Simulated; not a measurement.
# Ga2ZrMn2Dy3, r2SCAN: a self-consistent calculation at fixed positions

Program: an electronic-structure code (development build), plane waves with its own PAW datasets. The cell is a crystal's, with a point defect. It was generated, and needn't be a real material.

## Input

Lengths are in Å, energies in eV and positions fractional. Keys for the starting density, mixing and convergence are left out.

```yaml
crystal:
  lattice:
    - [6.777905, -0.050032, -0.078808]
    - [-3.432281, 5.917897, 0.051967]
    - [-0.048113, 0.008856, 4.193682]
  atoms:
    - { symbol: Ga, position: [0.375318, 0.688473, 0.966403] }
    - { symbol: Ga, position: [0.663731, 0.343639, 0.024495] }
    - { symbol: Zr, position: [0.00234, 0.006182, 0.522977] }
    - { symbol: Mn, position: [0.777333, 0.760804, 0.011421] }
    - { symbol: Mn, position: [0.005063, 0.261864, 0.00686] }
    - { symbol: Dy, position: [0.52706, 0.019119, 0.525811] }
    - { symbol: Dy, position: [0.453158, 0.451686, 0.4677] }
    - { symbol: Dy, position: [0.996197, 0.528971, 0.464581] }
kpoints:
  mp_grid: { grid: [3, 3, 4], shift: [0.0, 0.5, 0.5] }
magnetization:
  spin_polarized: false
scf:
  occupations: { method: fermi_dirac }
  lower_state_search: standard
hamiltonian:
  pseudopotentials: { kind: paw }
  xc: r2scan
basis:
  ecutwfc: 500
```

## Result

- Free energy: -51420.7831 eV per cell, -6427.5979 eV per atom (its zero depends on the PAW datasets)
- Energy extrapolated to zero smearing: -51420.2990 eV per cell
- Valence electrons: 128
- k-points at the start of the run: 18
- Spin: not polarised

Electrons near each atom are the smooth valence density's integral over a sphere (radii in Å: Ga 1.40, Zr 1.40, Mn 1.40, Dy 1.40). The spheres may overlap, only waves up to 11 Å⁻¹ are summed, and the values aren't ionic charges.

| Atom | Electrons |
|---|---|
| Ga 1 | 12.28 |
| Ga 2 | 12.41 |
| Zr 3 | 10.15 |
| Mn 4 | 14.54 |
| Mn 5 | 14.48 |
| Dy 6 | 17.95 |
| Dy 7 | 18.01 |
| Dy 8 | 18.02 |

Long-wave Fourier components of the smooth valence density, as its integral over the cell times exp(-iG·r), in electrons:

| h k l | d, Å | Re | Im |
|---|---|---|---|
| 1 -1 0 | 5.912 | -3.77 | 9.80 |
| 0 1 0 | 5.892 | -17.7 | -3.40 |
| 1 0 0 | 5.837 | -5.04 | 12.9 |
| 0 0 1 | 4.193 | -7.52 | -3.71 |
| 1 -1 -1 | 3.456 | 13.1 | 14.1 |
| 1 0 -1 | 3.435 | 5.06 | 16.4 |
| 0 1 1 | 3.423 | -5.92 | 13.2 |
| 1 -2 0 | 3.420 | 0.65 | -2.12 |
| 0 1 -1 | 3.410 | -0.22 | -4.57 |
| 2 -1 0 | 3.388 | 15.3 | 9.46 |
| 1 -1 1 | 3.385 | 5.67 | 9.97 |
| 1 1 0 | 3.377 | -1.90 | 0.66 |
| 1 0 1 | 3.377 | 9.95 | 10.5 |
| 2 -2 0 | 2.956 | 29.8 | 1.35 |

This state isn't known to be the ground state.
